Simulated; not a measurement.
# Pt2Ge2Er, a composed functional: a self-consistent calculation at fixed positions

Program: an electronic-structure code (development build), plane waves with its own PAW datasets. The cell is a known structure type with other elements put in, then strained and with its atoms displaced. It was generated, and needn't be a real material.

## Input

Lengths are in Å, energies in eV and positions fractional. Keys for the starting density, mixing and convergence are left out.

```yaml
crystal:
  lattice:
    - [-0.018857, 3.883389, 0.003594]
    - [3.896523, -0.018857, 0.019863]
    - [1.912522, 1.927506, -5.153851]
  atoms:
    - { symbol: Pt, position: [0.777372, 0.267629, 0.491431] }
    - { symbol: Pt, position: [0.248518, 0.755646, 0.494344] }
    - { symbol: Ge, position: [0.367784, 0.380944, 0.250855] }
    - { symbol: Ge, position: [0.620864, 0.629492, 0.759999] }
    - { symbol: Er, position: [0.97325, 0.005505, 0.996753] }
kpoints:
  mp_grid: { grid: [5, 5, 4], shift: [0.0, 0.0, 0.5] }
magnetization:
  spin_polarized: false
scf:
  occupations: { method: fermi_dirac }
  lower_state_search: "off"
hamiltonian:
  pseudopotentials: { kind: paw }
  xc: { exchange: { rpw86: 0.2, slater: 0.8 }, correlation: lyp }
basis:
  ecutwfc: 420
```

## Result

- Free energy: -44726.0688 eV per cell, -8945.2138 eV per atom (its zero depends on the PAW datasets)
- Energy extrapolated to zero smearing: -44725.7885 eV per cell
- Valence electrons: 86
- k-points at the start of the run: 50
- Spin: not polarised

Electrons near each atom are the smooth valence density's integral over a sphere (radii in Å: Pt 1.40, Ge 1.40, Er 1.40). The spheres may overlap, only waves up to 11 Å⁻¹ are summed, and the values aren't ionic charges.

| Atom | Electrons |
|---|---|
| Pt 1 | 17.59 |
| Pt 2 | 17.56 |
| Ge 3 | 14.13 |
| Ge 4 | 13.83 |
| Er 5 | 20.16 |

Long-wave Fourier components of the smooth valence density, as its integral over the cell times exp(-iG·r), in electrons:

| h k l | d, Å | Re | Im |
|---|---|---|---|
| 0 0 1 | 5.165 | -10.6 | -0.98 |
| 0 1 0 | 3.658 | 0.14 | 0.01 |
| 1 0 0 | 3.637 | 3.38 | 2.03 |
| 0 1 1 | 3.633 | 1.55 | 0.78 |
| 1 0 1 | 3.633 | -1.77 | 3.12 |
| 1 -1 0 | 2.764 | 11.9 | 4.21 |
| 1 1 1 | 2.737 | 12.2 | 3.69 |
| 0 1 -1 | 2.593 | 26.1 | -0.80 |
| 0 0 2 | 2.583 | 13.7 | 3.42 |
| 1 0 -1 | 2.579 | 23.3 | 3.02 |
| 1 0 2 | 2.574 | 25.6 | 2.34 |
| 0 1 2 | 2.567 | 24.3 | -1.11 |
| 1 -1 1 | 2.443 | 30.1 | 3.40 |
| 1 -1 -1 | 2.431 | 29.6 | 1.35 |

This state isn't known to be the ground state.
